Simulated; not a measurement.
# Rb2P2O8H4, r2SCAN: a self-consistent calculation at fixed positions

Program: an electronic-structure code (development build), plane waves with its own PAW datasets. The cell is a known structure type with other elements put in, at an estimated volume, with no exact symmetry. It was generated, and needn't be a real material.

## Input

Lengths are in Å, energies in eV and positions fractional. Keys for the starting density, mixing and convergence are left out.

```yaml
crystal:
  lattice:
    - [-0.0389441, 5.21465752, 3.43612867]
    - [-0.08814309, -5.19459793, 3.4057781]
    - [5.27287315, 0.01478175, -3.51792612]
  atoms:
    - { symbol: Rb, position: [0.507178, 0.518496, 0.999097] }
    - { symbol: Rb, position: [0.263932, 0.762082, 0.500698] }
    - { symbol: P, position: [0.002767, 0.005082, 0.00623] }
    - { symbol: P, position: [0.747235, 0.248171, 0.502867] }
    - { symbol: O, position: [0.273763, 0.212392, 0.231626] }
    - { symbol: O, position: [0.972183, 0.041792, 0.771254] }
    - { symbol: O, position: [0.804356, 0.227917, 0.266854] }
    - { symbol: O, position: [0.973465, 0.518796, 0.737621] }
    - { symbol: O, position: [0.965996, 0.728871, 0.934152] }
    - { symbol: O, position: [0.804909, 0.035936, 0.069928] }
    - { symbol: O, position: [0.775892, 0.043836, 0.563465] }
    - { symbol: O, position: [0.465301, 0.199341, 0.425899] }
    - { symbol: H, position: [0.292646, 0.363045, 0.37019] }
    - { symbol: H, position: [0.983496, 0.917249, 0.626742] }
    - { symbol: H, position: [0.640945, 0.220855, 0.112839] }
    - { symbol: H, position: [0.105689, 0.534336, 0.864372] }
kpoints:
  mp_grid: { grid: [4, 4, 4], shift: [0.5, 0.0, 0.0] }
magnetization:
  spin_polarized: false
scf:
  occupations: { method: gaussian, width: 0.1132 }
  lower_state_search: "off"
hamiltonian:
  pseudopotentials: { kind: paw }
  xc: r2scan
basis:
  ecutwfc: 500
```

## Result

- Free energy: -12662.6010 eV per cell, -791.4126 eV per atom (its zero depends on the PAW datasets)
- Energy extrapolated to zero smearing: -12662.5889 eV per cell
- Valence electrons: 80
- k-points at the start of the run: 32
- Spin: not polarised

Electrons near each atom are the smooth valence density's integral over a sphere (radii in Å: Rb 1.40, P 1.39, O 0.95, H 0.66). The spheres may overlap, only waves up to 11 Å⁻¹ are summed, and the values aren't ionic charges.

| Atom | Electrons |
|---|---|
| Rb 1 | 7.51 |
| Rb 2 | 7.51 |
| P 3 | 10.71 |
| P 4 | 9.96 |
| O 5 | 6.32 |
| O 6 | 6.19 |
| O 7 | 6.09 |
| O 8 | 6.33 |
| O 9 | 6.07 |
| O 10 | 6.21 |
| O 11 | 6.13 |
| O 12 | 6.08 |
| H 13 | 0.99 |
| H 14 | 0.90 |
| H 15 | 0.72 |
| H 16 | 1.24 |

Long-wave Fourier components of the smooth valence density, as the integral over the cell of the density times exp(-iG·r), in electrons:

| h k l | d, Å | Re | Im |
|---|---|---|---|
| 0 0 1 | 5.206 | 0.41 | -0.34 |
| 1 -1 0 | 5.204 | -0.17 | 1.64 |
| 0 1 -1 | 5.078 | 10.2 | 10.2 |
| 1 0 -1 | 5.077 | 10.6 | -10.3 |
| 1 0 0 | 4.967 | 11.1 | 8.74 |
| 0 1 0 | 4.925 | 10.4 | -10.7 |
| 1 -1 1 | 3.699 | 17.4 | -0.84 |
| 1 -1 -1 | 3.663 | 17.9 | 0.68 |
| 1 1 -1 | 3.419 | 1.69 | -0.21 |
| 0 1 -2 | 3.014 | 4.24 | 16.4 |
| 1 0 -2 | 3.004 | -16.2 | 3.70 |
| 1 -2 1 | 2.980 | -12.5 | 3.57 |
| 2 -1 -1 | 2.979 | 3.62 | -13.5 |
| 2 -1 0 | 2.966 | -14.7 | -1.83 |

This state isn't known to be the ground state.
